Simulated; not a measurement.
# AmP, r2SCAN: a self-consistent calculation at fixed positions

Program: an electronic-structure code (development build), plane waves with its own PAW datasets. The cell matches entry 1008974 of the Crystallography Open Database, at 1.019 times its volume per atom.

## Input

Lengths are in Å, energies in eV and positions fractional. Keys for the starting density, mixing and convergence are left out.

```yaml
crystal:
  lattice:
    - [0.0, 2.874022, 2.874022]
    - [2.874022, 0.0, 2.874022]
    - [2.874022, 2.874022, 0.0]
  atoms:
    - { symbol: Am, position: [0.0, 0.0, 0.0] }
    - { symbol: P, position: [0.5, 0.5, 0.5] }
kpoints:
  mp_grid: { grid: [5, 5, 5], shift: [0.0, 0.0, 0.0] }
magnetization:
  spin_polarized: false
scf:
  occupations: { method: fermi_dirac }
  lower_state_search: standard
hamiltonian:
  pseudopotentials: { kind: paw }
  xc: r2scan
basis:
  ecutwfc: 500
```

## Result

- Free energy: -16378.4690 eV per cell, -8189.2345 eV per atom (its zero depends on the PAW datasets)
- Energy extrapolated to zero smearing: -16378.4232 eV per cell
- Valence electrons: 22
- k-points at the start of the run: 63 (the crystal's symmetry wasn't imposed)
- Spin: not polarised

Electrons near each atom are the smooth valence density's integral over a sphere (radii in Å: Am 1.40, P 1.39). The spheres may overlap, only waves up to 11 Å⁻¹ are summed, and the values aren't ionic charges.

| Atom | Electrons |
|---|---|
| Am 1 | 14.28 |
| P 2 | 4.67 |

Long-wave Fourier components of the smooth valence density, as the integral over the cell of the density times exp(-iG·r), in electrons:

| h k l | d, Å | Re | Im |
|---|---|---|---|
| 0 0 1 | 3.319 | 7.23 | 0.00 |
| 0 1 0 | 3.319 | 7.23 | 0.00 |
| 1 0 0 | 3.319 | 7.23 | 0.00 |
| 1 1 1 | 3.319 | 7.23 | 0.00 |
| 0 1 1 | 2.874 | 9.77 | 0.00 |
| 1 0 1 | 2.874 | 9.79 | 0.00 |
| 1 1 0 | 2.874 | 9.79 | 0.00 |
| 0 1 -1 | 2.032 | 5.04 | 0.00 |
| 1 0 -1 | 2.032 | 5.05 | 0.00 |
| 1 1 2 | 2.032 | 5.05 | 0.00 |
| 1 -1 0 | 2.032 | 5.05 | 0.00 |
| 1 2 1 | 2.032 | 5.05 | 0.00 |
| 2 1 1 | 2.032 | 5.04 | 0.00 |
| 0 1 2 | 1.733 | 3.36 | 0.00 |

This state isn't known to be the ground state.
